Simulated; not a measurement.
# ScP, r2SCAN: a self-consistent calculation at fixed positions

Program: an electronic-structure code (development build), plane waves with its own PAW datasets. The cell is a known structure type with other elements put in, at an estimated volume. It was generated, and needn't be a real material.

## Input

Lengths are in Å, energies in eV and positions fractional. Keys for the starting density, mixing and convergence are left out.

```yaml
crystal:
  lattice:
    - [0.0, 2.657634, 2.657634]
    - [2.657634, 0.0, 2.657634]
    - [2.657634, 2.657634, 0.0]
  atoms:
    - { symbol: Sc, position: [0.0, 0.0, 0.0] }
    - { symbol: P, position: [0.5, 0.5, 0.5] }
kpoints:
  mp_grid: { grid: [6, 6, 6], shift: [0.0, 0.0, 0.0] }
magnetization:
  spin_polarized: false
scf:
  occupations: { method: fermi_dirac, width: 0.0606 }
  lower_state_search: "off"
hamiltonian:
  pseudopotentials: { kind: paw }
  xc: r2scan
basis:
  ecutwfc: 500
```

## Result

- Free energy: -2903.1599 eV per cell, -1451.5800 eV per atom (its zero depends on the PAW datasets)
- Energy extrapolated to zero smearing: -2903.1585 eV per cell
- Valence electrons: 16
- k-points at the start of the run: 16
- Spin: not polarised

Electrons near each atom are the smooth valence density's integral over a sphere (radii in Å: Sc 1.40, P 1.39). The spheres may overlap, only waves up to 11 Å⁻¹ are summed, and the values aren't ionic charges.

| Atom | Electrons |
|---|---|
| Sc 1 | 9.56 |
| P 2 | 4.73 |

Long-wave Fourier components of the smooth valence density, as its integral over the cell times exp(-iG·r), in electrons:

| h k l | d, Å | Re | Im |
|---|---|---|---|
| 0 0 1 | 3.069 | 4.44 | 0.00 |
| 0 1 0 | 3.069 | 4.44 | 0.00 |
| 1 0 0 | 3.069 | 4.44 | 0.00 |
| 1 1 1 | 3.069 | 4.44 | 0.00 |
| 0 1 1 | 2.658 | 6.97 | 0.00 |
| 1 0 1 | 2.658 | 6.97 | 0.00 |
| 1 1 0 | 2.658 | 6.97 | 0.00 |
| 0 1 -1 | 1.879 | 3.82 | 0.00 |
| 1 0 -1 | 1.879 | 3.82 | 0.00 |
| 1 1 2 | 1.879 | 3.82 | 0.00 |
| 1 2 1 | 1.879 | 3.82 | 0.00 |
| 1 -1 0 | 1.879 | 3.82 | 0.00 |
| 2 1 1 | 1.879 | 3.82 | 0.00 |
| 0 1 2 | 1.603 | 2.98 | 0.00 |

This state isn't known to be the ground state.
